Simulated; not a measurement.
# I2Zn2O8H2, PBE: a self-consistent calculation at fixed positions

Program: an electronic-structure code (development build), plane waves with its own PAW datasets. The cell is strained, with displaced atoms. It was generated, and needn't be a real material.

## Input

Lengths are in Å, energies in eV and positions fractional. Keys for the starting density, mixing and convergence are left out.

```yaml
crystal:
  lattice:
    - [4.796567, -0.055766, -0.043473]
    - [2.465292, -5.660914, -0.072941]
    - [0.061003, -0.057709, -6.134756]
  atoms:
    - { symbol: I, position: [0.766599, 0.395255, 0.646202] }
    - { symbol: I, position: [0.157294, 0.612432, 0.144066] }
    - { symbol: Zn, position: [0.458889, 0.00485, 0.883476] }
    - { symbol: Zn, position: [0.46502, 0.997581, 0.394805] }
    - { symbol: O, position: [0.703791, 0.115978, 0.643124] }
    - { symbol: O, position: [0.824549, 0.890984, 0.142794] }
    - { symbol: O, position: [0.028676, 0.312244, 0.430379] }
    - { symbol: O, position: [0.347281, 0.688895, 0.930755] }
    - { symbol: O, position: [0.581113, 0.319483, 0.428801] }
    - { symbol: O, position: [0.894175, 0.683812, 0.926043] }
    - { symbol: O, position: [0.211209, 0.17853, 0.145352] }
    - { symbol: O, position: [0.38746, 0.832553, 0.638923] }
    - { symbol: H, position: [0.042052, 0.32623, 0.141096] }
    - { symbol: H, position: [0.360097, 0.677065, 0.641195] }
kpoints:
  mp_grid: { grid: [4, 3, 3], shift: [0.5, 0.0, 0.5] }
magnetization:
  spin_polarized: false
scf:
  occupations: { method: fermi_dirac }
  lower_state_search: "off"
hamiltonian:
  pseudopotentials: { kind: paw }
  xc: pbe
basis:
  ecutwfc: 420
```

## Result

- Free energy: -26210.4110 eV per cell, -1872.1722 eV per atom (its zero depends on the PAW datasets)
- Energy extrapolated to zero smearing: -26210.3438 eV per cell
- Valence electrons: 108
- k-points at the start of the run: 18
- Spin: not polarised

Electrons near each atom are the smooth valence density's integral over a sphere (radii in Å: I 1.40, Zn 1.40, O 0.95, H 0.66). The spheres may overlap, only waves up to 11 Å⁻¹ are summed, and the values aren't ionic charges.

| Atom | Electrons |
|---|---|
| I 1 | 16.35 |
| I 2 | 16.49 |
| Zn 3 | 11.43 |
| Zn 4 | 11.55 |
| O 5 | 5.73 |
| O 6 | 5.78 |
| O 7 | 5.85 |
| O 8 | 5.84 |
| O 9 | 5.78 |
| O 10 | 5.81 |
| O 11 | 5.88 |
| O 12 | 5.83 |
| H 13 | 1.16 |
| H 14 | 0.96 |

Long-wave Fourier components of the smooth valence density, as its integral over the cell times exp(-iG·r), in electrons:

| h k l | d, Å | Re | Im |
|---|---|---|---|
| 0 0 1 | 6.133 | -0.51 | 0.66 |
| 0 1 0 | 5.631 | 3.35 | 0.07 |
| 1 1 0 | 4.449 | -10.7 | -2.16 |
| 1 0 0 | 4.375 | -10.6 | -1.62 |
| 0 1 1 | 4.186 | 1.02 | 24.3 |
| 0 1 -1 | 4.111 | -1.69 | 23.7 |
| 1 1 1 | 3.644 | 8.30 | 26.0 |
| 1 0 1 | 3.579 | -6.40 | -27.2 |
| 1 1 -1 | 3.560 | -25.2 | 6.71 |
| 1 0 -1 | 3.545 | 26.1 | -4.42 |
| 0 0 2 | 3.067 | 5.04 | -7.39 |
| 1 2 0 | 2.990 | -35.0 | -1.70 |
| 1 -1 0 | 2.923 | -34.2 | -3.30 |
| 0 2 0 | 2.816 | 4.39 | 0.03 |

This state isn't known to be the ground state.
